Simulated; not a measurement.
# N2Co4, PBE: a self-consistent calculation at fixed positions

Program: an electronic-structure code (development build), plane waves with its own PAW datasets. The cell is a known structure type with other elements put in, at an estimated volume. It was generated, and needn't be a real material.

## Input

Lengths are in Å, energies in eV and positions fractional. Keys for the starting density, mixing and convergence are left out.

```yaml
crystal:
  lattice:
    - [2.600034, 0.0, 0.0]
    - [0.0, 4.502837, 0.0]
    - [0.0, 0.0, 4.154592]
  atoms:
    - { symbol: "N", position: [0.0, 0.0, 0.0] }
    - { symbol: "N", position: [0.5, 0.5, 0.5] }
    - { symbol: Co, position: [0.0, 0.351, 0.242], spin: 3, spin_axis: [0.99985, -0.00311, 0.01693] }
    - { symbol: Co, position: [0.5, 0.149, 0.742], spin: 3, spin_axis: [-0.82954, 0.36169, 0.42549] }
    - { symbol: Co, position: [0.0, 0.649, 0.758], spin: 3, spin_axis: [-0.45279, -0.82344, 0.34196] }
    - { symbol: Co, position: [0.5, 0.851, 0.258], spin: 3, spin_axis: [-0.13041, 0.99145, -0.00545] }
kpoints:
  mp_grid: { grid: [7, 4, 4], shift: [0.5, 0.5, 0.0] }
magnetization:
  noncollinear: true
  spin_orbit: false
scf:
  occupations: { method: fermi_dirac }
hamiltonian:
  pseudopotentials: { kind: paw }
  xc: pbe
basis:
  ecutwfc: 420
```

## Result

- Free energy: -21271.2379 eV per cell, -3545.2063 eV per atom (its zero depends on the PAW datasets)
- Energy extrapolated to zero smearing: -21271.1637 eV per cell
- Valence electrons: 78
- k-points at the start of the run: 64
- Spin: spinor wavefunctions, with every site's spin moment under 0.01 μB

Electrons near each atom are the smooth valence density's integral over a sphere (radii in Å: N 1.02, Co 1.39). The spheres may overlap, only waves up to 11 Å⁻¹ are summed, and the values aren't ionic charges.

| Atom | Electrons |
|---|---|
| N 1 | 5.42 |
| N 2 | 5.42 |
| Co 3 | 18.18 |
| Co 4 | 18.18 |
| Co 5 | 18.18 |
| Co 6 | 18.18 |

Long-wave Fourier components of the smooth valence density, as its integral over the cell times exp(-iG·r), in electrons:

| h k l | d, Å | Re | Im |
|---|---|---|---|
| 0 1 1 | 3.053 | 5.06 | 0.00 |
| 0 1 -1 | 3.053 | 5.06 | 0.00 |
| 1 1 0 | 2.252 | -20.1 | 0.00 |
| 1 -1 0 | 2.252 | -20.1 | 0.00 |
| 0 2 0 | 2.251 | -7.54 | 0.00 |
| 1 0 1 | 2.204 | 6.86 | 0.00 |
| 1 0 -1 | 2.204 | 6.86 | 0.00 |
| 0 0 2 | 2.077 | -35.0 | 0.00 |
| 1 1 1 | 1.980 | -30.6 | 0.00 |
| 1 1 -1 | 1.980 | 30.6 | 0.00 |
| 1 -1 1 | 1.980 | 30.6 | 0.00 |
| 1 -1 -1 | 1.980 | -30.6 | 0.00 |
| 0 2 1 | 1.980 | 36.2 | 0.00 |
| 0 2 -1 | 1.980 | -36.2 | 0.00 |

This state isn't known to be the ground state.
